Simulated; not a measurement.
# TlLuAs2S6, PBE: a self-consistent calculation at fixed positions

Program: an electronic-structure code (development build), plane waves with its own PAW datasets. The cell is a crystal's, with a point defect. It was generated, and needn't be a real material.

## Input

Lengths are in Å, energies in eV and positions fractional. Keys for the starting density, mixing and convergence are left out.

```yaml
crystal:
  lattice:
    - [5.555516, 3.687931, -0.043377]
    - [5.480874, -3.569522, -0.114395]
    - [3.844074, -0.013358, -5.835848]
  atoms:
    - { symbol: Tl, position: [0.251479, 0.746842, 0.014036] }
    - { symbol: Lu, position: [0.761389, 0.231646, 0.002926] }
    - { symbol: As, position: [0.160451, 0.154195, 0.395696] }
    - { symbol: As, position: [0.843145, 0.865765, 0.571004] }
    - { symbol: S, position: [0.788234, 0.239976, 0.494727] }
    - { symbol: S, position: [0.225044, 0.754237, 0.53065] }
    - { symbol: S, position: [0.183568, 0.19935, 0.685355] }
    - { symbol: S, position: [0.80817, 0.799891, 0.329402] }
    - { symbol: S, position: [0.363447, 0.299572, 0.056357] }
    - { symbol: S, position: [0.694561, 0.695164, 0.911106] }
kpoints:
  mp_grid: { grid: [3, 3, 3], shift: [0.5, 0.5, 0.5] }
magnetization:
  spin_polarized: false
scf:
  occupations: { method: fermi_dirac }
  lower_state_search: "off"
hamiltonian:
  pseudopotentials: { kind: paw }
  xc: pbe
basis:
  ecutwfc: 420
```

## Result

- Free energy: -41300.9173 eV per cell, -4130.0917 eV per atom (its zero depends on the PAW datasets)
- Energy extrapolated to zero smearing: -41300.8380 eV per cell
- Valence electrons: 104
- k-points at the start of the run: 14
- Spin: not polarised

Electrons near each atom are the smooth valence density's integral over a sphere (radii in Å: Tl 1.40, Lu 1.40, As 1.40, S 1.32). The spheres may overlap, only waves up to 11 Å⁻¹ are summed, and the values aren't ionic charges.

| Atom | Electrons |
|---|---|
| Tl 1 | 11.39 |
| Lu 2 | 22.95 |
| As 3 | 14.74 |
| As 4 | 15.02 |
| S 5 | 5.55 |
| S 6 | 5.38 |
| S 7 | 5.37 |
| S 8 | 5.54 |
| S 9 | 5.68 |
| S 10 | 5.64 |

Long-wave Fourier components of the smooth valence density, as its integral over the cell times exp(-iG·r), in electrons:

| h k l | d, Å | Re | Im |
|---|---|---|---|
| 0 0 1 | 5.779 | 5.29 | -1.75 |
| 1 0 0 | 5.759 | 16.4 | 11.8 |
| 0 1 0 | 5.603 | 18.6 | -12.1 |
| 1 1 1 | 5.320 | 23.3 | 0.52 |
| 0 1 1 | 5.029 | -22.0 | -13.0 |
| 1 0 1 | 5.019 | -23.9 | 9.64 |
| 1 1 0 | 4.564 | 18.7 | 2.14 |
| 1 -1 0 | 3.628 | 2.03 | 4.03 |
| 1 0 -1 | 3.525 | -8.08 | 10.1 |
| 1 1 2 | 3.481 | 48.8 | -0.22 |
| 0 1 -1 | 3.450 | -6.09 | -10.3 |
| 2 1 1 | 3.308 | 19.2 | 9.48 |
| 1 2 1 | 3.250 | 21.6 | -11.0 |
| 1 -1 -1 | 3.100 | -32.5 | 1.50 |

This state isn't known to be the ground state.
